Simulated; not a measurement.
# CdTm, a composed functional: a self-consistent calculation at fixed positions

Program: an electronic-structure code (development build), plane waves with its own PAW datasets. The cell matches entry 1524774 of the Crystallography Open Database, at 1.010 times its volume per atom.

## Input

Lengths are in Å, energies in eV and positions fractional. Keys for the starting density, mixing and convergence are left out.

```yaml
crystal:
  lattice:
    - [3.657464, 0.0, 0.0]
    - [0.0, 3.657464, 0.0]
    - [0.0, 0.0, 3.657464]
  atoms:
    - { symbol: Cd, position: [0.0, 0.0, 0.0] }
    - { symbol: Tm, position: [0.5, 0.5, 0.5], spin: 2.0 }
kpoints:
  mp_grid: { grid: [5, 5, 5], shift: [0, 0, 0] }
magnetization:
  spin_polarized: true
scf:
  occupations: { method: fermi_dirac }
hamiltonian:
  pseudopotentials: { kind: paw }
  xc:
    exchange: pbe
    correlation: pbe
    exx: { coeff: 0.448, omega: 0.119 }
basis:
  ecutwfc: 420
```

## Result

- Free energy: -21172.6646 eV per cell, -10586.3323 eV per atom (its zero depends on the PAW datasets)
- Energy extrapolated to zero smearing: -21172.6535 eV per cell
- Valence electrons: 43
- k-points at the start of the run: 10
- Spin: collinear
- Total spin moment of the cell: about 2.7 μB

Electrons near each atom are the smooth valence density's integral over a sphere (radii in Å: Cd 1.40, Tm 1.40). The spheres may overlap, only waves up to 11 Å⁻¹ are summed, and the values aren't ionic charges. The spin moments are the program's own, from other spheres that don't overlap.

| Atom | Electrons | Spin moment, μB |
|---|---|---|
| Cd 1 | 18.85 | 0.08 |
| Tm 2 | 20.64 | 2.27 |

Long-wave Fourier components of the smooth valence density, as its integral over the cell times exp(-iG·r), in electrons:

| h k l | d, Å | Re | Im |
|---|---|---|---|
| 0 0 1 | 3.658 | -2.01 | 0.00 |
| 0 1 0 | 3.658 | -2.01 | 0.00 |
| 1 0 0 | 3.658 | -2.01 | 0.00 |
| 0 1 1 | 2.586 | 26.1 | 0.00 |
| 0 1 -1 | 2.586 | 26.1 | 0.00 |
| 1 0 1 | 2.586 | 26.1 | 0.00 |
| 1 0 -1 | 2.586 | 26.1 | 0.00 |
| 1 1 0 | 2.586 | 26.1 | 0.00 |
| 1 -1 0 | 2.586 | 26.1 | 0.00 |
| 1 1 1 | 2.112 | -2.33 | 0.00 |
| 1 1 -1 | 2.112 | -2.33 | 0.00 |
| 1 -1 1 | 2.112 | -2.34 | 0.00 |
| 1 -1 -1 | 2.112 | -2.34 | 0.00 |
| 0 0 2 | 1.829 | 18.7 | 0.00 |

This state isn't known to be the ground state. An open f shell has many self-consistent states, and a run often ends in a higher one.
